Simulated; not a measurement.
# SnF2N2H4, PBE: a self-consistent calculation at fixed positions

Program: an electronic-structure code (development build), plane waves with its own PAW datasets. The cell is strained, with displaced atoms. It was generated, and needn't be a real material.

## Input

Lengths are in Å, energies in eV and positions fractional. Keys for the starting density, mixing and convergence are left out.

```yaml
crystal:
  lattice:
    - [0.019854, 3.251972, -0.009631]
    - [5.357631, -1.593312, -0.002934]
    - [1.377559, 0.022728, -4.83893]
  atoms:
    - { symbol: Sn, position: [0.992857, 0.990828, 0.991157] }
    - { symbol: F, position: [0.889019, 0.746133, 0.750515] }
    - { symbol: F, position: [0.121719, 0.234215, 0.250978] }
    - { symbol: "N", position: [0.608379, 0.218009, 0.759481] }
    - { symbol: "N", position: [0.409683, 0.787551, 0.219974] }
    - { symbol: H, position: [0.653025, 0.217638, 0.564113] }
    - { symbol: H, position: [0.385415, 0.774514, 0.434381] }
    - { symbol: H, position: [0.704116, 0.401268, 0.771538] }
    - { symbol: H, position: [0.289677, 0.608843, 0.216654] }
kpoints:
  mp_grid: { grid: [6, 4, 4], shift: [0.0, 0.5, 0.5] }
magnetization:
  spin_polarized: false
scf:
  occupations: { method: fermi_dirac }
  lower_state_search: "off"
hamiltonian:
  pseudopotentials: { kind: paw }
  xc: pbe
basis:
  ecutwfc: 420
```

## Result

- Free energy: -8475.2615 eV per cell, -941.6957 eV per atom (its zero depends on the PAW datasets)
- Energy extrapolated to zero smearing: -8475.2615 eV per cell
- Valence electrons: 42
- k-points at the start of the run: 48
- Spin: not polarised

Electrons near each atom are the smooth valence density's integral over a sphere (radii in Å: Sn 1.40, F 0.96, N 1.02, H 0.66). The spheres may overlap, only waves up to 11 Å⁻¹ are summed, and the values aren't ionic charges.

| Atom | Electrons |
|---|---|
| Sn 1 | 12.63 |
| F 2 | 6.72 |
| F 3 | 6.70 |
| N 4 | 5.39 |
| N 5 | 5.40 |
| H 6 | 1.00 |
| H 7 | 0.86 |
| H 8 | 0.98 |
| H 9 | 1.05 |

Long-wave Fourier components of the smooth valence density, as its integral over the cell times exp(-iG·r), in electrons:

| h k l | d, Å | Re | Im |
|---|---|---|---|
| 0 1 0 | 5.160 | 12.6 | 0.62 |
| 0 0 1 | 4.837 | 10.7 | 0.65 |
| 0 1 1 | 4.143 | 6.80 | 0.83 |
| 0 1 -1 | 3.126 | 11.2 | 1.37 |
| 1 0 0 | 3.111 | 9.76 | 0.49 |
| 1 -1 0 | 3.092 | 9.32 | -0.53 |
| 1 0 1 | 2.728 | -4.66 | 0.90 |
| 1 -1 -1 | 2.701 | -5.30 | 0.60 |
| 0 2 1 | 2.592 | 8.34 | 1.26 |
| 0 2 0 | 2.580 | -9.14 | -0.29 |
| 1 -1 1 | 2.519 | 18.9 | -0.37 |
| 1 0 -1 | 2.517 | 18.0 | -0.75 |
| 0 1 2 | 2.466 | 6.89 | 1.18 |
| 0 0 2 | 2.418 | -8.68 | 0.06 |

This state isn't known to be the ground state.
